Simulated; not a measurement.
# Se2CrCu, PBE: a self-consistent calculation at fixed positions

Program: an electronic-structure code (development build), plane waves with its own PAW datasets. The cell matches entry 1534299 of the Crystallography Open Database, at 1.004 times its volume per atom.

## Input

Lengths are in Å, energies in eV and positions fractional. Keys for the starting density, mixing and convergence are left out.

```yaml
crystal:
  lattice:
    - [3.680239, 0.0, 0.0]
    - [-1.840119, 3.187181, 0.0]
    - [-1.840119, 1.062394, 6.464115]
  atoms:
    - { symbol: Se, position: [0.261, 0.739, 0.783] }
    - { symbol: Cr, position: [0.0, 0.0, 0.0] }
    - { symbol: Cu, position: [0.144, 0.856, 0.432] }
    - { symbol: Se, position: [0.739, 0.261, 0.217] }
kpoints:
  mp_grid: { grid: [6, 6, 3], shift: [0.0, 0.0, 0.5] }
magnetization:
  spin_polarized: false
scf:
  occupations: { method: fermi_dirac }
  lower_state_search: "off"
hamiltonian:
  pseudopotentials: { kind: paw }
  xc: pbe
basis:
  ecutwfc: 420
```

## Result

- Free energy: -20941.4213 eV per cell, -5235.3553 eV per atom (its zero depends on the PAW datasets)
- Energy extrapolated to zero smearing: -20941.3193 eV per cell
- Valence electrons: 65
- k-points at the start of the run: 34
- Spin: not polarised

Electrons near each atom are the smooth valence density's integral over a sphere (radii in Å: Se 1.40, Cr 1.40, Cu 1.40). The spheres may overlap, only waves up to 11 Å⁻¹ are summed, and the values aren't ionic charges.

| Atom | Electrons |
|---|---|
| Se 1 | 15.16 |
| Cr 2 | 13.32 |
| Cu 3 | 18.59 |
| Se 4 | 15.22 |

Long-wave Fourier components of the smooth valence density, as its integral over the cell times exp(-iG·r), in electrons:

| h k l | d, Å | Re | Im |
|---|---|---|---|
| 0 0 1 | 6.464 | 2.44 | -7.32 |
| 0 0 2 | 3.232 | -1.19 | 11.3 |
| 0 1 0 | 3.145 | 17.3 | 11.7 |
| 1 0 0 | 3.145 | 17.3 | -11.7 |
| 1 -1 -1 | 3.145 | 17.3 | 11.7 |
| 0 1 1 | 3.028 | -15.7 | -14.2 |
| 1 0 -1 | 3.028 | -15.7 | 14.2 |
| 1 -1 0 | 3.028 | -15.7 | -14.2 |
| 0 1 -1 | 2.663 | 15.6 | -6.30 |
| 1 0 1 | 2.663 | 15.6 | 6.30 |
| 1 -1 -2 | 2.663 | 15.6 | -6.30 |
| 0 1 2 | 2.462 | -0.78 | 12.9 |
| 1 0 -2 | 2.462 | -0.78 | -12.9 |
| 1 -1 1 | 2.462 | -0.78 | 12.9 |

This state isn't known to be the ground state.
